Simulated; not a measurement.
# TeK2Br6, r2SCAN: a self-consistent calculation at fixed positions

Program: an electronic-structure code (development build), plane waves with its own PAW datasets. The cell is a known structure type with other elements put in, at an estimated volume. It was generated, and needn't be a real material.

## Input

Lengths are in Å, energies in eV and positions fractional. Keys for the starting density, mixing and convergence are left out.

```yaml
crystal:
  lattice:
    - [0.0, 7.363413, 0.0]
    - [7.363413, 0.0, 0.0]
    - [3.681706, 3.681706, -5.206765]
  atoms:
    - { symbol: Te, position: [0.0, 0.0, 0.0] }
    - { symbol: K, position: [0.25, 0.75, 0.5] }
    - { symbol: K, position: [0.75, 0.25, 0.5] }
    - { symbol: Br, position: [0.25, 0.25, 0.5] }
    - { symbol: Br, position: [0.75, 0.75, 0.5] }
    - { symbol: Br, position: [0.251, 0.251, 0.0] }
    - { symbol: Br, position: [0.251, 0.749, 0.0] }
    - { symbol: Br, position: [0.749, 0.749, 0.0] }
    - { symbol: Br, position: [0.749, 0.251, 0.0] }
kpoints:
  mp_grid: { grid: [3, 3, 4], shift: [0.5, 0.5, 0.5] }
magnetization:
  spin_polarized: false
scf:
  occupations: { method: fermi_dirac }
  lower_state_search: "off"
hamiltonian:
  pseudopotentials: { kind: paw }
  xc: r2scan
basis:
  ecutwfc: 500
```

## Result

- Free energy: -26846.8358 eV per cell, -2982.9818 eV per atom (its zero depends on the PAW datasets)
- Energy extrapolated to zero smearing: -26846.8358 eV per cell
- Valence electrons: 76
- k-points at the start of the run: 12
- Spin: not polarised

Electrons near each atom are the smooth valence density's integral over a sphere (radii in Å: Te 1.40, K 1.40, Br 1.40). The spheres may overlap, only waves up to 11 Å⁻¹ are summed, and the values aren't ionic charges.

| Atom | Electrons |
|---|---|
| Te 1 | 13.99 |
| K 2 | 7.78 |
| K 3 | 7.78 |
| Br 4 | 6.13 |
| Br 5 | 6.13 |
| Br 6 | 6.12 |
| Br 7 | 6.12 |
| Br 8 | 6.12 |
| Br 9 | 6.12 |

Long-wave Fourier components of the smooth valence density, as its integral over the cell times exp(-iG·r), in electrons:

| h k l | d, Å | Re | Im |
|---|---|---|---|
| 0 1 0 | 6.012 | 13.3 | 0.00 |
| 0 1 1 | 6.012 | 13.3 | 0.00 |
| 1 0 0 | 6.012 | 13.3 | 0.00 |
| 1 0 1 | 6.012 | 13.3 | 0.00 |
| 0 0 1 | 5.207 | 9.23 | 0.00 |
| 1 -1 0 | 5.207 | 9.22 | 0.00 |
| 1 1 1 | 5.207 | 9.22 | 0.00 |
| 1 1 2 | 3.682 | 14.5 | 0.00 |
| 1 -1 1 | 3.682 | 14.5 | 0.00 |
| 1 -1 -1 | 3.682 | 14.5 | 0.00 |
| 1 1 0 | 3.682 | 14.5 | 0.00 |
| 0 2 1 | 3.682 | 14.5 | 0.00 |
| 2 0 1 | 3.682 | 14.5 | 0.00 |
| 0 1 2 | 3.140 | 9.50 | 0.00 |

This state isn't known to be the ground state.
